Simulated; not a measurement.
# Bi2Li2F8, a composed functional: a self-consistent calculation at fixed positions

Program: an electronic-structure code (development build), plane waves with its own PAW datasets. The cell is a known structure type with other elements put in, at an estimated volume, with no exact symmetry. It was generated, and needn't be a real material.

## Input

Lengths are in Å, energies in eV and positions fractional. Keys for the starting density, mixing and convergence are left out.

```yaml
crystal:
  lattice:
    - [0.0007588, 5.23693707, -0.0002974]
    - [5.23459742, 0.0007588, 0.00026183]
    - [2.61739949, 2.61916608, -5.58994915]
  atoms:
    - { symbol: Bi, position: [0.987962, 0.982355, 0.009292] }
    - { symbol: Bi, position: [0.746547, 0.269885, 0.501503] }
    - { symbol: Li, position: [0.474786, 0.475911, 0.995867] }
    - { symbol: Li, position: [0.22758, 0.70996, 0.512864] }
    - { symbol: F, position: [0.342503, 0.401245, 0.654705] }
    - { symbol: F, position: [0.131549, 0.249783, 0.178377] }
    - { symbol: F, position: [0.030422, 0.952989, 0.653726] }
    - { symbol: F, position: [0.702131, 0.594945, 0.152611] }
    - { symbol: F, position: [0.433455, 0.838344, 0.859795] }
    - { symbol: F, position: [0.596908, 0.012287, 0.345517] }
    - { symbol: F, position: [0.732164, 0.284949, 0.82071] }
    - { symbol: F, position: [0.030482, 0.644001, 0.342114] }
kpoints:
  mp_grid: { grid: [4, 4, 3], shift: [0.5, 0.5, 0.5] }
magnetization:
  spin_polarized: false
scf:
  occupations: { method: fermi_dirac }
  lower_state_search: "off"
hamiltonian:
  pseudopotentials: { kind: paw }
  xc: { exchange: pbe, correlation: pbe }
basis:
  ecutwfc: 420
```

## Result

- Free energy: -31677.5122 eV per cell, -2639.7927 eV per atom (its zero depends on the PAW datasets)
- Energy extrapolated to zero smearing: -31677.5122 eV per cell
- Valence electrons: 92
- k-points at the start of the run: 24
- Spin: not polarised

Electrons near each atom are the smooth valence density's integral over a sphere (radii in Å: Bi 1.40, Li 1.40, F 0.96). The spheres may overlap, only waves up to 11 Å⁻¹ are summed, and the values aren't ionic charges.

| Atom | Electrons |
|---|---|
| Bi 1 | 12.54 |
| Bi 2 | 12.75 |
| Li 3 | 3.80 |
| Li 4 | 3.71 |
| F 5 | 6.75 |
| F 6 | 6.73 |
| F 7 | 6.71 |
| F 8 | 6.73 |
| F 9 | 6.71 |
| F 10 | 6.71 |
| F 11 | 6.75 |
| F 12 | 6.78 |

Long-wave Fourier components of the smooth valence density, as the integral over the cell of the density times exp(-iG·r), in electrons:

| h k l | d, Å | Re | Im |
|---|---|---|---|
| 0 0 1 | 5.590 | -1.16 | -0.67 |
| 1 0 1 | 4.743 | 7.87 | -10.3 |
| 1 0 0 | 4.742 | 8.34 | 10.2 |
| 0 1 0 | 4.741 | 6.85 | -8.76 |
| 0 1 1 | 4.740 | 10.9 | 11.9 |
| 1 1 1 | 3.703 | -1.16 | 5.35 |
| 1 -1 0 | 3.702 | -0.23 | -1.14 |
| 1 1 2 | 3.087 | 15.9 | -2.30 |
| 1 1 0 | 3.087 | 17.0 | 1.32 |
| 1 -1 1 | 3.087 | 17.6 | 1.97 |
| 1 -1 -1 | 3.086 | 18.6 | 2.71 |
| 1 0 2 | 3.037 | -3.40 | -4.06 |
| 1 0 -1 | 3.036 | -2.63 | 4.22 |
| 0 1 -1 | 3.036 | 1.05 | 2.17 |

This state isn't known to be the ground state.
